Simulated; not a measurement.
# Co3B6V2Mo, PBE: a self-consistent calculation at fixed positions

Program: an electronic-structure code (development build), plane waves with its own PAW datasets. The cell is a stack of two films. It was generated, and needn't be a real material.

## Input

Lengths are in Å, energies in eV and positions fractional. Keys for the starting density, mixing and convergence are left out.

```yaml
crystal:
  lattice:
    - [2.979571, -0.065893, -0.037613]
    - [-0.065876, 3.033265, 0.06349]
    - [-0.158657, 0.267874, 12.80782]
  atoms:
    - { symbol: Co, position: [0.170162, 0.526802, 0.062504] }
    - { symbol: Co, position: [0.712623, 0.536092, 0.646554] }
    - { symbol: B, position: [0.235281, 0.036978, 0.128591] }
    - { symbol: B, position: [0.778346, 0.014646, 0.584248] }
    - { symbol: V, position: [0.284457, 0.523124, 0.463312] }
    - { symbol: V, position: [0.674368, 0.511916, 0.250784] }
    - { symbol: B, position: [0.266454, 0.963144, 0.600409] }
    - { symbol: B, position: [0.705857, 0.962683, 0.110663] }
    - { symbol: B, position: [0.197279, 0.014944, 0.318445] }
    - { symbol: B, position: [0.740006, 0.006716, 0.400304] }
    - { symbol: Co, position: [0.886469, 0.974088, 0.835282] }
    - { symbol: Mo, position: [0.351401, 0.512743, 0.897621] }
kpoints:
  mp_grid: { grid: [6, 6, 2], shift: [0.5, 0.5, 0.0] }
magnetization:
  spin_polarized: false
scf:
  occupations: { method: fermi_dirac }
  lower_state_search: "off"
hamiltonian:
  pseudopotentials: { kind: paw }
  xc: pbe
basis:
  ecutwfc: 420
```

## Result

- Free energy: -27090.6717 eV per cell, -2257.5560 eV per atom (its zero depends on the PAW datasets)
- Energy extrapolated to zero smearing: -27090.5642 eV per cell
- Valence electrons: 109
- k-points at the start of the run: 36
- Spin: not polarised

Electrons near each atom are the smooth valence density's integral over a sphere (radii in Å: Co 1.39, B 1.15, V 1.40, Mo 1.40). The spheres may overlap, only waves up to 11 Å⁻¹ are summed, and the values aren't ionic charges.

| Atom | Electrons |
|---|---|
| Co 1 | 18.10 |
| Co 2 | 17.79 |
| B 3 | 4.33 |
| B 4 | 4.49 |
| V 5 | 12.59 |
| V 6 | 12.51 |
| B 7 | 3.77 |
| B 8 | 3.68 |
| B 9 | 3.15 |
| B 10 | 3.16 |
| Co 11 | 17.57 |
| Mo 12 | 13.34 |

Long-wave Fourier components of the smooth valence density, as its integral over the cell times exp(-iG·r), in electrons:

| h k l | d, Å | Re | Im |
|---|---|---|---|
| 0 0 1 | 12.797 | 8.13 | 8.75 |
| 0 0 2 | 6.398 | 3.06 | -0.94 |
| 0 0 3 | 4.266 | -6.05 | 5.29 |
| 0 0 4 | 3.199 | -17.9 | -9.34 |
| 0 1 0 | 3.029 | -28.3 | 9.66 |
| 1 0 0 | 2.977 | 2.71 | 2.48 |
| 0 1 1 | 2.975 | -0.78 | 9.40 |
| 0 1 -1 | 2.921 | 5.31 | -8.26 |
| 1 0 -1 | 2.915 | 22.0 | -15.8 |
| 1 0 1 | 2.884 | -2.26 | -6.07 |
| 0 1 2 | 2.782 | -9.75 | 17.8 |
| 1 0 -2 | 2.724 | -3.95 | -30.0 |
| 0 1 -2 | 2.695 | -12.7 | -16.7 |
| 1 0 2 | 2.675 | 6.10 | -25.2 |

This state isn't known to be the ground state.
